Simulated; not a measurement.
# ScPt, r2SCAN: a self-consistent calculation at fixed positions

Program: an electronic-structure code (development build), plane waves with its own PAW datasets. The cell is a known structure type with other elements put in, at an estimated volume. It was generated, and needn't be a real material.

## Input

Lengths are in Å, energies in eV and positions fractional. Keys for the starting density, mixing and convergence are left out.

```yaml
crystal:
  lattice:
    - [3.287388, 0.0, 0.0]
    - [0.0, 3.287388, 0.0]
    - [0.0, 0.0, 3.287388]
  atoms:
    - { symbol: Sc, position: [0.5, 0.5, 0.5] }
    - { symbol: Pt, position: [0.0, 0.0, 0.0] }
kpoints:
  mp_grid: { grid: [6, 6, 6], shift: [0.5, 0.5, 0.5] }
magnetization:
  spin_polarized: false
scf:
  occupations: { method: gaussian, width: 0.1575 }
  lower_state_search: "off"
hamiltonian:
  pseudopotentials: { kind: paw }
  xc: r2scan
basis:
  ecutwfc: 500
```

## Result

- Free energy: -14679.9042 eV per cell, -7339.9521 eV per atom (its zero depends on the PAW datasets)
- Energy extrapolated to zero smearing: -14679.8876 eV per cell
- Valence electrons: 29
- k-points at the start of the run: 10
- Spin: not polarised

Electrons near each atom are the smooth valence density's integral over a sphere (radii in Å: Sc 1.40, Pt 1.40). The spheres may overlap, only waves up to 11 Å⁻¹ are summed, and the values aren't ionic charges.

| Atom | Electrons |
|---|---|
| Sc 1 | 9.60 |
| Pt 2 | 17.09 |

Long-wave Fourier components of the smooth valence density, as its integral over the cell times exp(-iG·r), in electrons:

| h k l | d, Å | Re | Im |
|---|---|---|---|
| 0 0 1 | 3.287 | 5.06 | 0.00 |
| 0 1 0 | 3.287 | 5.06 | 0.00 |
| 1 0 0 | 3.287 | 5.06 | 0.00 |
| 0 1 1 | 2.325 | 12.9 | 0.00 |
| 0 1 -1 | 2.325 | 12.9 | 0.00 |
| 1 0 1 | 2.325 | 12.9 | 0.00 |
| 1 0 -1 | 2.325 | 12.9 | 0.00 |
| 1 1 0 | 2.325 | 12.9 | 0.00 |
| 1 -1 0 | 2.325 | 12.9 | 0.00 |
| 1 1 1 | 1.898 | 1.93 | 0.00 |
| 1 1 -1 | 1.898 | 1.93 | 0.00 |
| 1 -1 1 | 1.898 | 1.93 | 0.00 |
| 1 -1 -1 | 1.898 | 1.93 | 0.00 |
| 0 0 2 | 1.644 | 7.12 | 0.00 |

This state isn't known to be the ground state.
